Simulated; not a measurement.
# I2O2Cl2, PBE: a self-consistent calculation at fixed positions

Program: an electronic-structure code (development build), plane waves with its own PAW datasets. The cell is strained, with displaced atoms. It was generated, and needn't be a real material.

## Input

Lengths are in Å, energies in eV and positions fractional. Keys for the starting density, mixing and convergence are left out.

```yaml
crystal:
  lattice:
    - [4.004163, -0.074495, 0.026268]
    - [-0.064562, 3.36916, 0.03915]
    - [0.052213, 0.08979, 7.954608]
  atoms:
    - { symbol: I, position: [0.997156, 0.509592, 0.114338] }
    - { symbol: I, position: [0.497434, 0.978233, 0.880853] }
    - { symbol: O, position: [0.019677, 0.995729, 0.976344] }
    - { symbol: O, position: [0.494677, 0.509418, 0.024992] }
    - { symbol: Cl, position: [0.000765, 0.993308, 0.33767] }
    - { symbol: Cl, position: [0.50401, 0.490793, 0.645725] }
kpoints:
  mp_grid: { grid: [5, 5, 3], shift: [0.0, 0.5, 0.0] }
magnetization:
  spin_polarized: false
scf:
  occupations: { method: fermi_dirac }
  lower_state_search: "off"
hamiltonian:
  pseudopotentials: { kind: paw }
  xc: pbe
basis:
  ecutwfc: 420
```

## Result

- Free energy: -18306.2001 eV per cell, -3051.0334 eV per atom (its zero depends on the PAW datasets)
- Energy extrapolated to zero smearing: -18306.1640 eV per cell
- Valence electrons: 60
- k-points at the start of the run: 38
- Spin: not polarised

Electrons near each atom are the smooth valence density's integral over a sphere (radii in Å: I 1.40, O 0.95, Cl 1.28). The spheres may overlap, only waves up to 11 Å⁻¹ are summed, and the values aren't ionic charges.

| Atom | Electrons |
|---|---|
| I 1 | 15.65 |
| I 2 | 15.60 |
| O 3 | 5.90 |
| O 4 | 5.88 |
| Cl 5 | 6.33 |
| Cl 6 | 6.27 |

Long-wave Fourier components of the smooth valence density, as its integral over the cell times exp(-iG·r), in electrons:

| h k l | d, Å | Re | Im |
|---|---|---|---|
| 0 0 1 | 7.952 | 27.0 | -0.05 |
| 1 0 0 | 4.002 | -0.05 | -0.66 |
| 0 0 2 | 3.976 | 8.67 | -0.37 |
| 1 0 1 | 3.595 | 0.80 | -21.7 |
| 1 0 -1 | 3.555 | 0.34 | 20.0 |
| 0 1 0 | 3.367 | -0.07 | 2.48 |
| 0 1 1 | 3.127 | -0.16 | 11.0 |
| 0 1 -1 | 3.075 | 0.31 | -7.11 |
| 1 0 2 | 2.840 | 0.45 | -11.0 |
| 1 0 -2 | 2.801 | -0.57 | 9.78 |
| 0 0 3 | 2.651 | 2.29 | 0.34 |
| 1 -1 0 | 2.626 | -4.16 | -0.21 |
| 0 1 2 | 2.599 | -1.94 | 25.4 |
| 0 1 -2 | 2.540 | -0.14 | -24.0 |

This state isn't known to be the ground state.
